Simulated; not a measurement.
# Cd4Se8O20Ag, r2SCAN: a self-consistent calculation at fixed positions

Program: an electronic-structure code (development build), plane waves with its own PAW datasets. The cell is a crystal's, with a point defect. It was generated, and needn't be a real material.

## Input

Lengths are in Å, energies in eV and positions fractional. Keys for the starting density, mixing and convergence are left out.

```yaml
crystal:
  lattice:
    - [3.894664, 5.755618, -0.104052]
    - [4.826947, -0.028853, 5.272029]
    - [6.872184, -5.737496, -5.474301]
  atoms:
    - { symbol: Cd, position: [0.762323, 0.837447, 0.572236] }
    - { symbol: Cd, position: [0.267171, 0.338092, 0.078121] }
    - { symbol: Cd, position: [0.73129, 0.662394, 0.917334] }
    - { symbol: Cd, position: [0.235611, 0.173957, 0.423802] }
    - { symbol: Se, position: [0.454748, 0.808367, 0.191377] }
    - { symbol: Se, position: [0.970836, 0.319911, 0.697883] }
    - { symbol: Se, position: [0.200495, 0.786311, 0.913246] }
    - { symbol: Se, position: [0.697593, 0.311208, 0.410878] }
    - { symbol: Se, position: [0.034324, 0.687053, 0.305472] }
    - { symbol: Se, position: [0.538743, 0.19168, 0.79728] }
    - { symbol: Se, position: [0.284182, 0.705097, 0.58453] }
    - { symbol: Se, position: [0.812705, 0.205355, 0.083293] }
    - { symbol: O, position: [0.643028, 0.830026, 0.083027] }
    - { symbol: O, position: [0.154869, 0.317948, 0.595258] }
    - { symbol: O, position: [0.429684, 0.637414, 0.872537] }
    - { symbol: O, position: [0.917143, 0.15943, 0.376221] }
    - { symbol: O, position: [0.844694, 0.676865, 0.406612] }
    - { symbol: O, position: [0.339287, 0.170955, 0.899368] }
    - { symbol: O, position: [0.061329, 0.86253, 0.615633] }
    - { symbol: O, position: [0.557809, 0.358127, 0.124472] }
    - { symbol: O, position: [0.868528, 0.545886, 0.731605] }
    - { symbol: O, position: [0.353748, 0.050847, 0.226958] }
    - { symbol: O, position: [0.09035, 0.640329, 0.948344] }
    - { symbol: O, position: [0.593899, 0.1234, 0.463088] }
    - { symbol: O, position: [0.631419, 0.975641, 0.776468] }
    - { symbol: O, position: [0.145971, 0.455189, 0.263696] }
    - { symbol: O, position: [0.411339, 0.868169, 0.548045] }
    - { symbol: O, position: [0.914381, 0.34713, 0.047552] }
    - { symbol: O, position: [0.26122, 0.829305, 0.082341] }
    - { symbol: O, position: [0.752948, 0.32173, 0.584757] }
    - { symbol: O, position: [0.254145, 0.664246, 0.421214] }
    - { symbol: O, position: [0.74051, 0.16394, 0.916832] }
    - { symbol: Ag, position: [0.140943, 0.527511, 0.801234] }
kpoints:
  mp_grid: { grid: [3, 3, 2], shift: [0.0, 0.5, 0.0] }
magnetization:
  spin_polarized: false
scf:
  occupations: { method: fermi_dirac, width: 0.0102 }
  lower_state_search: "off"
hamiltonian:
  pseudopotentials: { kind: paw }
  xc: r2scan
total_charge: 1
basis:
  ecutwfc: 500
```

## Result

- Free energy: -95849.9970 eV per cell, -2904.5454 eV per atom (its zero depends on the PAW datasets)
- Energy extrapolated to zero smearing: -95849.9970 eV per cell
- Valence electrons: 346
- k-points at the start of the run: 10
- Spin: not polarised

Electrons near each atom are the smooth valence density's integral over a sphere (radii in Å: Cd 1.40, Se 1.40, O 0.95, Ag 1.40). The spheres may overlap, only waves up to 11 Å⁻¹ are summed, and the values aren't ionic charges.

| Atom | Electrons |
|---|---|
| Cd 1 | 18.70 |
| Cd 2 | 18.67 |
| Cd 3 | 18.60 |
| Cd 4 | 18.58 |
| Se 5 | 16.51 |
| Se 6 | 16.84 |
| Se 7 | 17.24 |
| Se 8 | 16.36 |
| Se 9 | 16.29 |
| Se 10 | 17.19 |
| Se 11 | 16.74 |
| Se 12 | 17.01 |
| O 13 | 5.63 |
| O 14 | 5.73 |
| O 15 | 5.81 |
| O 16 | 5.85 |
| O 17 | 5.69 |
| O 18 | 5.62 |
| O 19 | 5.86 |
| O 20 | 5.68 |
| O 21 | 6.02 |
| O 22 | 5.76 |
| O 23 | 6.17 |
| O 24 | 5.68 |
| O 25 | 6.08 |
| O 26 | 5.80 |
| O 27 | 5.71 |
| O 28 | 6.09 |
| O 29 | 5.91 |
| O 30 | 5.74 |
| O 31 | 5.81 |
| O 32 | 5.82 |
| Ag 33 | 19.03 |

Long-wave Fourier components of the smooth valence density, as its integral over the cell times exp(-iG·r), in electrons:

| h k l | d, Å | Re | Im |
|---|---|---|---|
| 0 0 1 | 10.414 | 5.24 | 18.8 |
| 0 1 0 | 6.628 | -19.9 | 1.38 |
| 1 0 0 | 6.436 | 11.0 | -15.8 |
| 0 1 1 | 5.848 | -31.0 | -13.5 |
| 1 1 0 | 5.819 | -23.2 | 16.1 |
| 1 0 -1 | 5.758 | -2.51 | -15.3 |
| 0 1 -1 | 5.366 | -7.11 | 15.2 |
| 1 0 1 | 5.230 | -27.8 | 4.41 |
| 0 0 2 | 5.207 | 26.1 | 10.0 |
| 1 1 -1 | 5.109 | 15.5 | 11.0 |
| 1 1 1 | 5.050 | -15.4 | -7.39 |
| 0 1 2 | 4.297 | 11.2 | -11.6 |
| 1 0 -2 | 4.279 | -10.4 | 5.15 |
| 1 -1 0 | 3.944 | -54.4 | 11.8 |

This state isn't known to be the ground state.
